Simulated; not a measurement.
# Cu2F4, r2SCAN: a self-consistent calculation at fixed positions

Program: an electronic-structure code (development build), plane waves with its own PAW datasets. The cell is a known structure type with other elements put in, at an estimated volume. It was generated, and needn't be a real material.

## Input

Lengths are in Å, energies in eV and positions fractional. Keys for the starting density, mixing and convergence are left out.

```yaml
crystal:
  lattice:
    - [4.82659278, 0.0, 0.0]
    - [0.0, 4.82659278, 0.0]
    - [0.0, 0.0, 3.17276886]
  atoms:
    - { symbol: Cu, position: [0.0, 0.0, 0.0], spin: 1.0 }
    - { symbol: Cu, position: [0.5, 0.5, 0.5], spin: 1.0 }
    - { symbol: F, position: [0.304, 0.304, 0.0] }
    - { symbol: F, position: [0.696, 0.696, 0.0] }
    - { symbol: F, position: [0.804, 0.196, 0.5] }
    - { symbol: F, position: [0.196, 0.804, 0.5] }
kpoints:
  mp_grid: { grid: [4, 4, 6], shift: [0.5, 0.5, 0.5] }
magnetization:
  spin_polarized: true
scf:
  occupations: { method: gaussian, width: 0.0136 }
hamiltonian:
  pseudopotentials: { kind: paw }
  xc: r2scan
basis:
  ecutwfc: 500
```

## Result

- Free energy: -16500.3194 eV per cell, -2750.0532 eV per atom (its zero depends on the PAW datasets)
- Energy extrapolated to zero smearing: -16500.3192 eV per cell
- Valence electrons: 66
- k-points at the start of the run: 9
- Spin: collinear
- Total spin moment of the cell: about 2.0 μB

Electrons near each atom are the smooth valence density's integral over a sphere (radii in Å: Cu 1.40, F 0.96). The spheres may overlap, only waves up to 11 Å⁻¹ are summed, and the values aren't ionic charges. The spin moments are the program's own, from other spheres that don't overlap.

| Atom | Electrons | Spin moment, μB |
|---|---|---|
| Cu 1 | 18.38 | 0.77 |
| Cu 2 | 18.38 | 0.77 |
| F 3 | 6.72 | 0.12 |
| F 4 | 6.72 | 0.12 |
| F 5 | 6.72 | 0.12 |
| F 6 | 6.72 | 0.12 |

Long-wave Fourier components of the smooth valence density, as its integral over the cell times exp(-iG·r), in electrons:

| h k l | d, Å | Re | Im |
|---|---|---|---|
| 1 1 0 | 3.413 | 32.7 | 0.00 |
| 1 -1 0 | 3.413 | 32.7 | 0.00 |
| 0 1 1 | 2.651 | 20.4 | 0.00 |
| 0 1 -1 | 2.651 | 20.4 | 0.00 |
| 1 0 1 | 2.651 | 20.4 | 0.00 |
| 1 0 -1 | 2.651 | 20.4 | 0.00 |
| 0 2 0 | 2.413 | 11.1 | 0.00 |
| 2 0 0 | 2.413 | 11.1 | 0.00 |
| 1 1 1 | 2.324 | -16.4 | 0.00 |
| 1 1 -1 | 2.324 | -16.4 | 0.00 |
| 1 -1 1 | 2.324 | 16.4 | 0.00 |
| 1 -1 -1 | 2.324 | 16.4 | 0.00 |
| 1 2 0 | 2.159 | 10.2 | 0.00 |
| 1 -2 0 | 2.159 | -10.2 | 0.00 |

This state isn't known to be the ground state.
